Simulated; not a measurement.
# Ba2Ti2O6, PBE +U: a self-consistent calculation at fixed positions

Program: an electronic-structure code (development build), plane waves with its own PAW datasets. The cell matches entry 1542140 of the Crystallography Open Database, at 1.025 times its volume per atom.

## Input

Lengths are in Å, energies in eV and positions fractional. Keys for the starting density, mixing and convergence are left out.

```yaml
crystal:
  lattice:
    - [4.02852442, 4.02852442, 0.0]
    - [0.0, 4.02852442, 4.02852442]
    - [4.02852442, 0.0, 4.02852442]
  atoms:
    - { symbol: Ba, position: [0.0, 0.0, 0.0] }
    - { symbol: Ba, position: [0.5, 0.5, 0.5] }
    - { symbol: Ti, position: [0.25, 0.25, 0.25] }
    - { symbol: Ti, position: [0.75, 0.75, 0.75] }
    - { symbol: O, position: [0.0, 0.5, 0.0] }
    - { symbol: O, position: [0.5, 0.0, 0.5] }
    - { symbol: O, position: [0.0, 0.0, 0.5] }
    - { symbol: O, position: [0.5, 0.5, 0.0] }
    - { symbol: O, position: [0.0, 0.5, 0.5] }
    - { symbol: O, position: [0.5, 0.0, 0.0] }
kpoints:
  mp_grid: { grid: [4, 4, 4], shift: [0.0, 0.0, 0.0] }
magnetization:
  spin_polarized: true
scf:
  occupations: { method: fermi_dirac }
hamiltonian:
  pseudopotentials: { kind: paw }
  xc: pbe
  hubbard:
    projectors: all-electron-ortho-atomic
    sites: [{ species: Ti, l: d, u_eff: 1.09 }]
basis:
  ecutwfc: 420
```

## Result

- Free energy: -20317.1997 eV per cell, -2031.7200 eV per atom (its zero depends on the PAW datasets)
- Energy extrapolated to zero smearing: -20317.1997 eV per cell
- Valence electrons: 80
- k-points at the start of the run: 8
- Spin: collinear, with every site's spin moment under 0.01 μB

Electrons near each atom are the smooth valence density's integral over a sphere (radii in Å: Ba 1.40, Ti 1.40, O 0.95). The spheres may overlap, only waves up to 11 Å⁻¹ are summed, and the values aren't ionic charges.

| Atom | Electrons |
|---|---|
| Ba 1 | 7.44 |
| Ba 2 | 7.44 |
| Ti 3 | 11.55 |
| Ti 4 | 11.55 |
| O 5 | 5.70 |
| O 6 | 5.70 |
| O 7 | 5.70 |
| O 8 | 5.70 |
| O 9 | 5.70 |
| O 10 | 5.70 |

Long-wave Fourier components of the smooth valence density, as its integral over the cell times exp(-iG·r), in electrons:

| h k l | d, Å | Re | Im |
|---|---|---|---|
| 0 1 1 | 4.029 | -17.0 | 0.00 |
| 1 0 1 | 4.029 | -17.0 | 0.00 |
| 1 1 0 | 4.029 | -17.0 | 0.00 |
| 0 1 -1 | 2.849 | 11.1 | 0.00 |
| 1 0 -1 | 2.849 | 11.1 | 0.00 |
| 1 1 2 | 2.849 | 11.1 | 0.00 |
| 1 2 1 | 2.849 | 11.1 | 0.00 |
| 1 -1 0 | 2.849 | 11.1 | 0.00 |
| 2 1 1 | 2.849 | 11.1 | 0.00 |
| 0 0 2 | 2.326 | 14.3 | 0.00 |
| 0 2 0 | 2.326 | 14.3 | 0.00 |
| 2 0 0 | 2.326 | 14.3 | 0.00 |
| 2 2 2 | 2.326 | 14.3 | 0.00 |
| 0 2 2 | 2.014 | 29.9 | 0.00 |

This state isn't known to be the ground state.
